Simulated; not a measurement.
# Na2Sb2, PBE: a self-consistent calculation at fixed positions

Program: an electronic-structure code (development build), plane waves with its own PAW datasets. The cell is a known structure type with other elements put in, at an estimated volume. It was generated, and needn't be a real material.

## Input

Lengths are in Å, energies in eV and positions fractional. Keys for the starting density, mixing and convergence are left out.

```yaml
crystal:
  lattice:
    - [4.895744, 0.0, 0.0]
    - [0.0, 4.895744, 0.0]
    - [0.0, 0.0, 4.694783]
  atoms:
    - { symbol: Na, position: [0.0, 0.5, 0.5] }
    - { symbol: Na, position: [0.5, 0.0, 0.5] }
    - { symbol: Sb, position: [0.0, 0.0, 0.0] }
    - { symbol: Sb, position: [0.5, 0.5, 0.0] }
kpoints:
  mp_grid: { grid: [4, 4, 4], shift: [0.5, 0.5, 0.0] }
magnetization:
  spin_polarized: false
scf:
  occupations: { method: fermi_dirac }
  lower_state_search: "off"
hamiltonian:
  pseudopotentials: { kind: paw }
  xc: pbe
basis:
  ecutwfc: 420
```

## Result

- Free energy: -15942.9666 eV per cell, -3985.7416 eV per atom (its zero depends on the PAW datasets)
- Energy extrapolated to zero smearing: -15942.9206 eV per cell
- Valence electrons: 48
- k-points at the start of the run: 9
- Spin: not polarised

Electrons near each atom are the smooth valence density's integral over a sphere (radii in Å: Na 1.40, Sb 1.40). The spheres may overlap, only waves up to 11 Å⁻¹ are summed, and the values aren't ionic charges.

| Atom | Electrons |
|---|---|
| Na 1 | 8.24 |
| Na 2 | 8.24 |
| Sb 3 | 12.96 |
| Sb 4 | 12.96 |

Long-wave Fourier components of the smooth valence density, as the integral over the cell of the density times exp(-iG·r), in electrons:

| h k l | d, Å | Re | Im |
|---|---|---|---|
| 0 0 1 | 4.695 | 8.18 | 0.00 |
| 1 1 0 | 3.462 | 5.83 | 0.00 |
| 1 -1 0 | 3.462 | 5.83 | 0.00 |
| 1 1 1 | 2.786 | 29.4 | 0.00 |
| 1 1 -1 | 2.786 | 29.4 | 0.00 |
| 1 -1 1 | 2.786 | 29.4 | 0.00 |
| 1 -1 -1 | 2.786 | 29.4 | 0.00 |
| 0 2 0 | 2.448 | 26.8 | 0.00 |
| 2 0 0 | 2.448 | 26.8 | 0.00 |
| 0 0 2 | 2.347 | 25.6 | 0.00 |
| 0 2 1 | 2.171 | 1.51 | 0.00 |
| 0 2 -1 | 2.171 | 1.51 | 0.00 |
| 2 0 1 | 2.171 | 1.51 | 0.00 |
| 2 0 -1 | 2.171 | 1.51 | 0.00 |

This state isn't known to be the ground state.
